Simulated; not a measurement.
# K2Al2O4, PBE: a self-consistent calculation at fixed positions

Program: an electronic-structure code (development build), plane waves with its own PAW datasets. The cell is a known structure type with other elements put in, then strained and with its atoms displaced. It was generated, and needn't be a real material.

## Input

Lengths are in Å, energies in eV and positions fractional. Keys for the starting density, mixing and convergence are left out.

```yaml
crystal:
  lattice:
    - [4.301721, -0.089176, -0.010488]
    - [2.270748, -5.96004, -0.002667]
    - [0.013008, 0.002377, -5.457307]
  atoms:
    - { symbol: K, position: [0.292658, 0.416497, 0.761039] }
    - { symbol: K, position: [0.702254, 0.591615, 0.262724] }
    - { symbol: Al, position: [0.021299, 0.018912, 0.756385] }
    - { symbol: Al, position: [0.99462, 0.006502, 0.230489] }
    - { symbol: O, position: [0.123952, 0.785167, 0.005884] }
    - { symbol: O, position: [0.877846, 0.218388, 0.508433] }
    - { symbol: O, position: [0.860961, 0.23337, 0.004263] }
    - { symbol: O, position: [0.108593, 0.806008, 0.488092] }
kpoints:
  mp_grid: { grid: [5, 3, 4], shift: [0.0, 0.0, 0.0] }
magnetization:
  spin_polarized: false
scf:
  occupations: { method: gaussian, width: 0.0131 }
  lower_state_search: "off"
hamiltonian:
  pseudopotentials: { kind: paw }
  xc: pbe
basis:
  ecutwfc: 420
```

## Result

- Free energy: -6427.0329 eV per cell, -803.3791 eV per atom (its zero depends on the PAW datasets)
- Energy extrapolated to zero smearing: -6427.0329 eV per cell
- Valence electrons: 48
- k-points at the start of the run: 31
- Spin: not polarised

Electrons near each atom are the smooth valence density's integral over a sphere (radii in Å: K 1.40, Al 1.40, O 0.95). The spheres may overlap, only waves up to 11 Å⁻¹ are summed, and the values aren't ionic charges.

| Atom | Electrons |
|---|---|
| K 1 | 7.90 |
| K 2 | 7.91 |
| Al 3 | 3.34 |
| Al 4 | 3.61 |
| O 5 | 5.72 |
| O 6 | 5.73 |
| O 7 | 5.74 |
| O 8 | 5.71 |

Long-wave Fourier components of the smooth valence density, as the integral over the cell of the density times exp(-iG·r), in electrons:

| h k l | d, Å | Re | Im |
|---|---|---|---|
| 0 1 0 | 5.912 | -4.29 | -0.27 |
| 0 0 1 | 5.457 | 0.10 | -0.48 |
| 1 1 0 | 4.095 | 16.9 | -0.65 |
| 0 1 -1 | 4.012 | -8.33 | -0.06 |
| 0 1 1 | 4.008 | 6.41 | -0.68 |
| 1 0 0 | 3.988 | 13.8 | 0.55 |
| 1 1 1 | 3.282 | -10.0 | 0.71 |
| 1 1 -1 | 3.268 | 10.2 | 1.24 |
| 1 0 1 | 3.227 | 9.47 | -0.90 |
| 1 0 -1 | 3.212 | -10.5 | -0.63 |
| 1 2 0 | 2.966 | 1.94 | 0.13 |
| 0 2 0 | 2.956 | -11.1 | 1.86 |
| 1 -1 0 | 2.848 | -1.25 | -0.66 |
| 0 0 2 | 2.729 | 7.70 | 0.96 |

This state isn't known to be the ground state.
